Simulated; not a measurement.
# LiBC4N4, r2SCAN: a self-consistent calculation at fixed positions

Program: an electronic-structure code (development build), plane waves with its own PAW datasets. The cell is strained, with displaced atoms. It was generated, and needn't be a real material.

## Input

Lengths are in Å, energies in eV and positions fractional. Keys for the starting density, mixing and convergence are left out.

```yaml
crystal:
  lattice:
    - [5.545111, -0.047208, 0.007459]
    - [-0.047208, 5.504051, 0.137053]
    - [0.007459, 0.137053, 5.687076]
  atoms:
    - { symbol: Li, position: [0.487871, 0.495143, 0.4972] }
    - { symbol: B, position: [0.015466, 0.00157, 0.999383] }
    - { symbol: C, position: [0.862426, 0.160682, 0.170089] }
    - { symbol: C, position: [0.174495, 0.182441, 0.829934] }
    - { symbol: C, position: [0.185075, 0.83795, 0.149498] }
    - { symbol: C, position: [0.816277, 0.828164, 0.831265] }
    - { symbol: "N", position: [0.717281, 0.275007, 0.284783] }
    - { symbol: "N", position: [0.290555, 0.299305, 0.708724] }
    - { symbol: "N", position: [0.283652, 0.70684, 0.283974] }
    - { symbol: "N", position: [0.717218, 0.705759, 0.69702] }
kpoints:
  mp_grid: { grid: [3, 4, 3], shift: [0.0, 0.5, 0.0] }
magnetization:
  spin_polarized: false
scf:
  occupations: { method: fermi_dirac }
  lower_state_search: "off"
hamiltonian:
  pseudopotentials: { kind: paw }
  xc: r2scan
basis:
  ecutwfc: 500
```

## Result

- Free energy: -2906.9745 eV per cell, -290.6975 eV per atom (its zero depends on the PAW datasets)
- Energy extrapolated to zero smearing: -2906.9745 eV per cell
- Valence electrons: 42
- k-points at the start of the run: 18
- Spin: not polarised

Electrons near each atom are the smooth valence density's integral over a sphere (radii in Å: Li 1.40, B 1.15, C 1.06, N 1.02). The spheres may overlap, only waves up to 11 Å⁻¹ are summed, and the values aren't ionic charges.

| Atom | Electrons |
|---|---|
| Li 1 | 3.30 |
| B 2 | 3.74 |
| C 3 | 4.45 |
| C 4 | 4.91 |
| C 5 | 4.74 |
| C 6 | 4.55 |
| N 7 | 5.08 |
| N 8 | 5.43 |
| N 9 | 5.26 |
| N 10 | 5.24 |

Long-wave Fourier components of the smooth valence density, as its integral over the cell times exp(-iG·r), in electrons:

| h k l | d, Å | Re | Im |
|---|---|---|---|
| 0 0 1 | 5.682 | 2.02 | 0.02 |
| 1 0 0 | 5.545 | 2.18 | -0.77 |
| 0 1 0 | 5.498 | 1.67 | -0.24 |
| 0 1 1 | 4.052 | 7.81 | -0.82 |
| 1 0 1 | 3.975 | 7.32 | -1.24 |
| 1 0 -1 | 3.962 | 7.72 | -0.28 |
| 1 -1 0 | 3.938 | 7.80 | 1.04 |
| 1 1 0 | 3.871 | 6.95 | -0.03 |
| 0 1 -1 | 3.858 | 7.71 | 0.89 |
| 1 -1 -1 | 3.288 | -0.54 | -19.6 |
| 1 1 1 | 3.255 | 0.51 | -20.4 |
| 1 -1 1 | 3.188 | 0.61 | 18.7 |
| 1 1 -1 | 3.146 | 1.39 | 18.3 |
| 0 0 2 | 2.841 | -12.0 | -1.07 |

This state isn't known to be the ground state.
